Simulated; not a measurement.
# Cs2I6Ta2, PBE: a self-consistent calculation at fixed positions

Program: an electronic-structure code (development build), plane waves with its own PAW datasets. The cell is a known structure type with other elements put in, at an estimated volume. It was generated, and needn't be a real material.

## Input

Lengths are in Å, energies in eV and positions fractional. Keys for the starting density, mixing and convergence are left out.

```yaml
crystal:
  lattice:
    - [4.074343, 7.056969, 0.0]
    - [-4.074343, 7.056969, 0.0]
    - [0.0, 0.0, 6.794584]
  atoms:
    - { symbol: Cs, position: [0.3333, 0.3334, 0.25] }
    - { symbol: Cs, position: [0.6666, 0.6667, 0.75] }
    - { symbol: I, position: [0.169, 0.662, 0.75] }
    - { symbol: I, position: [0.338, 0.831, 0.25] }
    - { symbol: I, position: [0.169, 0.169, 0.75] }
    - { symbol: I, position: [0.831, 0.338, 0.25] }
    - { symbol: I, position: [0.662, 0.169, 0.75] }
    - { symbol: I, position: [0.831, 0.831, 0.25] }
    - { symbol: Ta, position: [0.0, 0.0, 0.0] }
    - { symbol: Ta, position: [0.0, 0.0, 0.5] }
kpoints:
  mp_grid: { grid: [3, 3, 3], shift: [0.0, 0.0, 0.5] }
magnetization:
  spin_polarized: false
scf:
  occupations: { method: fermi_dirac }
  lower_state_search: "off"
hamiltonian:
  pseudopotentials: { kind: paw }
  xc: pbe
basis:
  ecutwfc: 420
```

## Result

- Free energy: -76288.2374 eV per cell, -7628.8237 eV per atom (its zero depends on the PAW datasets)
- Energy extrapolated to zero smearing: -76288.0137 eV per cell
- Valence electrons: 146
- k-points at the start of the run: 8
- Spin: not polarised

Electrons near each atom are the smooth valence density's integral over a sphere (radii in Å: Cs 1.40, I 1.40, Ta 1.40). The spheres may overlap, only waves up to 11 Å⁻¹ are summed, and the values aren't ionic charges.

| Atom | Electrons |
|---|---|
| Cs 1 | 6.68 |
| Cs 2 | 6.68 |
| I 3 | 15.13 |
| I 4 | 15.13 |
| I 5 | 15.13 |
| I 6 | 15.13 |
| I 7 | 15.13 |
| I 8 | 15.13 |
| Ta 9 | 10.99 |
| Ta 10 | 10.99 |

Long-wave Fourier components of the smooth valence density, as its integral over the cell times exp(-iG·r), in electrons:

| h k l | d, Å | Re | Im |
|---|---|---|---|
| 0 1 0 | 7.057 | 29.2 | 0.00 |
| 1 0 0 | 7.057 | 29.2 | 0.00 |
| 1 1 0 | 7.057 | 29.2 | 0.00 |
| 0 1 1 | 4.895 | 14.7 | 0.00 |
| 0 1 -1 | 4.895 | -14.7 | 0.00 |
| 1 0 1 | 4.895 | 14.7 | 0.00 |
| 1 0 -1 | 4.895 | -14.7 | 0.00 |
| 1 1 1 | 4.895 | -14.7 | 0.00 |
| 1 1 -1 | 4.895 | 14.7 | 0.00 |
| 1 -1 0 | 4.074 | 1.66 | 0.01 |
| 1 2 0 | 4.074 | 1.66 | 0.00 |
| 2 1 0 | 4.074 | 1.66 | 0.00 |
| 0 2 0 | 3.529 | -22.8 | 0.00 |
| 2 0 0 | 3.529 | -22.8 | 0.00 |

This state isn't known to be the ground state.
